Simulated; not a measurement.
# NClSr2, PBE0: a self-consistent calculation at fixed positions

Program: an electronic-structure code (development build), plane waves with its own PAW datasets. The cell is strained, with displaced atoms. It was generated, and needn't be a real material.

## Input

Lengths are in Å, energies in eV and positions fractional. Keys for the starting density, mixing and convergence are left out.

```yaml
crystal:
  lattice:
    - [1.933068, 3.326956, 0.062991]
    - [-1.934984, 3.328063, 0.022152]
    - [0.073797, -2.130281, 6.940963]
  atoms:
    - { symbol: "N", position: [0.468248, 0.52931, 0.514724] }
    - { symbol: Cl, position: [0.000464, 0.999605, 0.99269] }
    - { symbol: Sr, position: [0.185459, 0.224521, 0.659686] }
    - { symbol: Sr, position: [0.796657, 0.774038, 0.306142] }
kpoints:
  mp_grid: { grid: [3, 3, 2], shift: [0, 0, 0] }
magnetization:
  spin_polarized: false
scf:
  occupations: { method: fermi_dirac }
hamiltonian:
  pseudopotentials: { kind: paw }
  xc: pbe0
basis:
  ecutwfc: 420
```

## Result

The hybrid ran on the mesh above. Its free energy and density were then corrected to a 5×5×3 mesh, by adding the change that a PBE run showed between the two meshes.

- Free energy: -8562.8770 eV per cell, -2140.7193 eV per atom (its zero depends on the PAW datasets)
- Valence electrons: 32
- k-points at the start of the run: 10
- Spin: not polarised

Electrons near each atom are the smooth valence density's integral over a sphere (radii in Å: N 1.02, Cl 1.28, Sr 1.40). The spheres may overlap, only waves up to 11 Å⁻¹ are summed, and the values aren't ionic charges.

| Atom | Electrons |
|---|---|
| N 1 | 4.80 |
| Cl 2 | 6.26 |
| Sr 3 | 8.23 |
| Sr 4 | 8.12 |

Long-wave Fourier components of the smooth valence density, as its integral over the cell times exp(-iG·r), in electrons:

| h k l | d, Å | Re | Im |
|---|---|---|---|
| 0 0 1 | 6.966 | -6.11 | 0.00 |
| 0 0 2 | 3.483 | 1.84 | -1.80 |
| 1 0 0 | 3.316 | 3.70 | -0.62 |
| 0 1 0 | 3.300 | 1.72 | 0.74 |
| 1 1 -1 | 3.272 | -0.41 | -0.57 |
| 1 1 0 | 3.193 | -1.08 | -0.48 |
| 0 1 -1 | 3.191 | -1.84 | 0.48 |
| 1 0 -1 | 3.155 | -2.40 | 1.40 |
| 1 0 1 | 2.856 | 12.8 | 1.55 |
| 0 1 1 | 2.810 | 13.5 | 0.00 |
| 1 1 -2 | 2.774 | 14.1 | -0.81 |
| 1 1 1 | 2.636 | 6.16 | 1.41 |
| 0 1 -2 | 2.619 | 5.02 | -1.34 |
| 1 0 -2 | 2.572 | 3.94 | -1.97 |

This state isn't known to be the ground state.
